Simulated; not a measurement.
# CdBr, r2SCAN: a self-consistent calculation at fixed positions

Program: an electronic-structure code (development build), plane waves with its own PAW datasets. The cell is a known structure type with other elements put in, at an estimated volume. It was generated, and needn't be a real material.

## Input

Lengths are in Å, energies in eV and positions fractional. Keys for the starting density, mixing and convergence are left out.

```yaml
crystal:
  lattice:
    - [0.0, 2.947464, 2.947464]
    - [2.947464, 0.0, 2.947464]
    - [2.947464, 2.947464, 0.0]
  atoms:
    - { symbol: Cd, position: [0.0, 0.0, 0.0] }
    - { symbol: Br, position: [0.5, 0.5, 0.5] }
kpoints:
  mp_grid: { grid: [5, 5, 5], shift: [0.0, 0.0, 0.0] }
magnetization:
  spin_polarized: false
scf:
  occupations: { method: fermi_dirac }
  lower_state_search: "off"
hamiltonian:
  pseudopotentials: { kind: paw }
  xc: r2scan
basis:
  ecutwfc: 500
```

## Result

- Free energy: -11061.6800 eV per cell, -5530.8400 eV per atom (its zero depends on the PAW datasets)
- Energy extrapolated to zero smearing: -11061.6544 eV per cell
- Valence electrons: 27
- k-points at the start of the run: 10
- Spin: not polarised

Electrons near each atom are the smooth valence density's integral over a sphere (radii in Å: Cd 1.40, Br 1.40). The spheres may overlap, only waves up to 11 Å⁻¹ are summed, and the values aren't ionic charges.

| Atom | Electrons |
|---|---|
| Cd 1 | 18.63 |
| Br 2 | 6.11 |

Long-wave Fourier components of the smooth valence density, as its integral over the cell times exp(-iG·r), in electrons:

| h k l | d, Å | Re | Im |
|---|---|---|---|
| 0 0 1 | 3.403 | 11.0 | 0.00 |
| 0 1 0 | 3.403 | 11.0 | 0.00 |
| 1 0 0 | 3.403 | 11.0 | 0.00 |
| 1 1 1 | 3.403 | 11.0 | 0.00 |
| 0 1 1 | 2.947 | 16.1 | 0.00 |
| 1 0 1 | 2.947 | 16.1 | 0.00 |
| 1 1 0 | 2.947 | 16.1 | 0.00 |
| 0 1 -1 | 2.084 | 10.7 | 0.00 |
| 1 0 -1 | 2.084 | 10.7 | 0.00 |
| 1 1 2 | 2.084 | 10.7 | 0.00 |
| 1 -1 0 | 2.084 | 10.7 | 0.00 |
| 1 2 1 | 2.084 | 10.7 | 0.00 |
| 2 1 1 | 2.084 | 10.7 | 0.00 |
| 0 1 2 | 1.777 | 7.62 | 0.00 |

This state isn't known to be the ground state.
